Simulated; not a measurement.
# F6CrNb, r2SCAN with spin-orbit coupling: a self-consistent calculation at fixed positions

Program: an electronic-structure code (development build), plane waves with its own PAW datasets. The cell is a known structure type with other elements put in, at an estimated volume. It was generated, and needn't be a real material.

## Input

Lengths are in Å, energies in eV and positions fractional. Keys for the starting density, mixing and convergence are left out.

```yaml
crystal:
  lattice:
    - [2.705046, 4.685273, 0.0]
    - [-2.705046, 4.685273, 0.0]
    - [0.0, -3.123515, 4.729122]
  atoms:
    - { symbol: F, position: [0.3557, 0.1713, 0.2649] }
    - { symbol: F, position: [0.7379, 0.3557, 0.2649] }
    - { symbol: F, position: [0.1713, 0.7379, 0.2649] }
    - { symbol: F, position: [0.6443, 0.8287, 0.7351] }
    - { symbol: F, position: [0.2621, 0.6443, 0.7351] }
    - { symbol: F, position: [0.8287, 0.2621, 0.7351] }
    - { symbol: Cr, position: [0.0, 0.0, 0.0], spin: 3, spin_axis: [0.0, -0.55112, 0.83442] }
    - { symbol: Nb, position: [0.5, 0.5, 0.5], spin: 1, spin_axis: [0.0, -0.55112, 0.83442] }
kpoints:
  mp_grid: { grid: [4, 4, 4], shift: [0.0, 0.0, 0.0] }
magnetization:
  noncollinear: true
  spin_orbit: true
scf:
  occupations: { method: fermi_dirac }
hamiltonian:
  pseudopotentials: { kind: paw_fr }
  xc: r2scan
basis:
  ecutwfc: 500
```

## Result

- Free energy: -12804.6922 eV per cell, -1600.5865 eV per atom (its zero depends on the PAW datasets)
- Energy extrapolated to zero smearing: -12804.6307 eV per cell
- Valence electrons: 69
- k-points at the start of the run: 36
- Spin: spinor wavefunctions
- Total spin moment of the cell: about (0.0, -2.8, 4.2) μB

Electrons near each atom are the smooth valence density's integral over a sphere (radii in Å: F 0.96, Cr 1.40, Nb 1.40). The spheres may overlap, only waves up to 11 Å⁻¹ are summed, and the values aren't ionic charges. The spin moments are the program's own, under a smooth weight round each atom that overlaps its neighbours', so an atom can show some of a neighbour's spin and they needn't add up to the total.

| Atom | Electrons | Spin moment (x, y, z), μB |
|---|---|---|
| F 1 | 6.80 | 0.00, -0.10, 0.15 |
| F 2 | 6.80 | 0.00, -0.10, 0.15 |
| F 3 | 6.80 | 0.00, -0.10, 0.15 |
| F 4 | 6.80 | 0.00, -0.10, 0.15 |
| F 5 | 6.80 | 0.00, -0.10, 0.15 |
| F 6 | 6.80 | 0.00, -0.10, 0.15 |
| Cr 7 | 13.06 | 0.00, -1.95, 2.95 |
| Nb 8 | 12.30 | 0.00, -0.34, 0.51 |

Long-wave Fourier components of the smooth valence density, as the integral over the cell of the density times exp(-iG·r), in electrons:

| h k l | d, Å | Re | Im |
|---|---|---|---|
| 0 0 1 | 4.729 | -1.48 | 0.00 |
| 0 1 0 | 4.449 | -0.53 | 0.00 |
| 1 0 0 | 4.449 | -0.53 | 0.00 |
| 1 1 -1 | 4.449 | -0.53 | 0.00 |
| 0 1 -1 | 3.909 | 27.3 | 0.00 |
| 1 0 -1 | 3.909 | 27.3 | 0.00 |
| 1 1 0 | 3.909 | 27.3 | 0.00 |
| 0 1 1 | 2.828 | 8.42 | 0.00 |
| 1 0 1 | 2.828 | 8.42 | 0.00 |
| 1 1 -2 | 2.828 | 8.42 | 0.00 |
| 1 -1 0 | 2.705 | 1.75 | 0.00 |
| 1 2 -1 | 2.705 | 1.75 | 0.00 |
| 2 1 -1 | 2.705 | 1.75 | 0.00 |
| 0 1 -2 | 2.427 | 3.80 | 0.00 |

This state isn't known to be the ground state.
